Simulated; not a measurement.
# Pt2NbSr2, HSE06: a self-consistent calculation at fixed positions

Program: an electronic-structure code (development build), plane waves with its own PAW datasets. The cell is a known structure type with other elements put in, at an estimated volume. It was generated, and needn't be a real material.

## Input

Lengths are in Å, energies in eV and positions fractional. Keys for the starting density, mixing and convergence are left out.

```yaml
crystal:
  lattice:
    - [-2.21304637, 2.88065884, 4.45919404]
    - [4.42609273, 0.0, 0.0]
    - [2.21304637, 2.88065884, -4.45919404]
  atoms:
    - { symbol: Pt, position: [0.73034, 0.5, 0.73034] }
    - { symbol: Pt, position: [0.26966, 0.5, 0.26966] }
    - { symbol: Nb, position: [0.0, 0.0, 0.0], spin: 1.0 }
    - { symbol: Sr, position: [0.69995, 0.19995, 0.30005] }
    - { symbol: Sr, position: [0.30005, 0.80005, 0.69995] }
kpoints:
  mp_grid: { grid: [4, 5, 4], shift: [0, 0, 0] }
magnetization:
  spin_polarized: true
scf:
  occupations: { method: fermi_dirac }
hamiltonian:
  pseudopotentials: { kind: paw }
  xc: hse06
basis:
  ecutwfc: 420
```

## Result

- Free energy: -36699.8304 eV per cell, -7339.9661 eV per atom (its zero depends on the PAW datasets)
- Energy extrapolated to zero smearing: -36699.7822 eV per cell
- Valence electrons: 69
- k-points at the start of the run: 27
- Spin: collinear
- Total spin moment of the cell: about -2.4 μB

Electrons near each atom are the smooth valence density's integral over a sphere (radii in Å: Pt 1.40, Nb 1.40, Sr 1.40). The spheres may overlap, only waves up to 11 Å⁻¹ are summed, and the values aren't ionic charges. The spin moments are the program's own, from other spheres that don't overlap.

| Atom | Electrons | Spin moment, μB |
|---|---|---|
| Pt 1 | 17.14 | -0.04 |
| Pt 2 | 17.14 | -0.04 |
| Nb 3 | 11.30 | -1.32 |
| Sr 4 | 8.16 | -0.04 |
| Sr 5 | 8.16 | -0.04 |

Long-wave Fourier components of the smooth valence density, as its integral over the cell times exp(-iG·r), in electrons:

| h k l | d, Å | Re | Im |
|---|---|---|---|
| 1 0 0 | 4.839 | 1.84 | 0.00 |
| 0 0 1 | 4.839 | 1.84 | 0.00 |
| 1 0 -1 | 4.459 | 27.1 | 0.00 |
| 0 1 0 | 3.965 | -14.4 | 0.00 |
| 1 -1 -1 | 3.965 | -14.4 | 0.00 |
| 0 1 1 | 3.510 | -0.09 | 0.00 |
| 1 -1 0 | 3.510 | -0.09 | 0.00 |
| 1 0 1 | 2.881 | -5.10 | 0.00 |
| 2 -1 -1 | 2.758 | 15.3 | 0.00 |
| 0 1 -1 | 2.758 | 15.3 | 0.00 |
| 1 1 0 | 2.758 | 15.3 | 0.00 |
| 1 -1 -2 | 2.758 | 15.3 | 0.00 |
| 1 0 -2 | 2.642 | 9.83 | 0.00 |
| 2 0 -1 | 2.642 | 9.83 | 0.00 |

This state isn't known to be the ground state.
